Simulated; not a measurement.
# O6Cr2, PBE with spin-orbit coupling: a self-consistent calculation at fixed positions

Program: an electronic-structure code (development build), plane waves with its own PAW datasets. The cell is strained, with displaced atoms. It was generated, and needn't be a real material.

## Input

Lengths are in Å, energies in eV and positions fractional. Keys for the starting density, mixing and convergence are left out.

```yaml
crystal:
  lattice:
    - [2.348337, 4.26241491, 0.04574504]
    - [2.37404811, -4.27680436, 0.02742895]
    - [-0.08775072, -0.01229278, -5.72119346]
  atoms:
    - { symbol: O, position: [0.14633185, 0.45656795, 0.7544794] }
    - { symbol: O, position: [0.45356676, 0.12717122, 0.2514166] }
    - { symbol: Cr, position: [0.89502603, 0.09171863, 0.74777098] }
    - { symbol: Cr, position: [0.10004104, 0.9100088, 0.24922113] }
    - { symbol: O, position: [0.88839032, 0.87668128, 0.99204094] }
    - { symbol: O, position: [0.89323411, 0.88620442, 0.48292689] }
    - { symbol: O, position: [0.64955146, 0.20014634, 0.74648534] }
    - { symbol: O, position: [0.20884937, 0.65129099, 0.24907906] }
kpoints:
  mp_grid: { grid: [5, 4, 3], shift: [0.5, 0.5, 0.5] }
magnetization:
  noncollinear: true
  spin_orbit: true
scf:
  occupations: { method: fermi_dirac }
hamiltonian:
  pseudopotentials: { kind: paw_fr }
  xc: pbe
basis:
  ecutwfc: 420
```

## Result

- Free energy: -10154.9070 eV per cell, -1269.3634 eV per atom (its zero depends on the PAW datasets)
- Energy extrapolated to zero smearing: -10154.9035 eV per cell
- Valence electrons: 64
- k-points at the start of the run: 30
- Spin: spinor wavefunctions, with every site's spin moment under 0.01 μB

Electrons near each atom are the smooth valence density's integral over a sphere (radii in Å: O 0.95, Cr 1.40). The spheres may overlap, only waves up to 11 Å⁻¹ are summed, and the values aren't ionic charges.

| Atom | Electrons |
|---|---|
| O 1 | 5.72 |
| O 2 | 5.89 |
| Cr 3 | 16.83 |
| Cr 4 | 17.44 |
| O 5 | 5.76 |
| O 6 | 5.79 |
| O 7 | 5.72 |
| O 8 | 5.64 |

Long-wave Fourier components of the smooth valence density, as its integral over the cell times exp(-iG·r), in electrons:

| h k l | d, Å | Re | Im |
|---|---|---|---|
| 0 0 1 | 5.719 | -0.06 | -0.37 |
| 1 -1 0 | 4.269 | 3.89 | -0.02 |
| 0 1 0 | 4.142 | 22.9 | 1.16 |
| 1 0 0 | 4.121 | 21.7 | 0.41 |
| 1 -1 -1 | 3.429 | 24.0 | 0.17 |
| 1 -1 1 | 3.414 | -23.9 | -0.37 |
| 0 1 -1 | 3.395 | -17.5 | 4.33 |
| 1 0 -1 | 3.390 | 17.7 | -3.16 |
| 0 1 1 | 3.316 | 16.4 | -3.40 |
| 1 0 1 | 3.298 | -17.4 | 2.75 |
| 0 0 2 | 2.860 | -26.3 | 1.13 |
| 1 -2 0 | 2.444 | 6.43 | -14.4 |
| 2 -1 0 | 2.431 | 7.45 | 12.6 |
| 1 0 -2 | 2.382 | -3.88 | 8.20 |

This state isn't known to be the ground state.
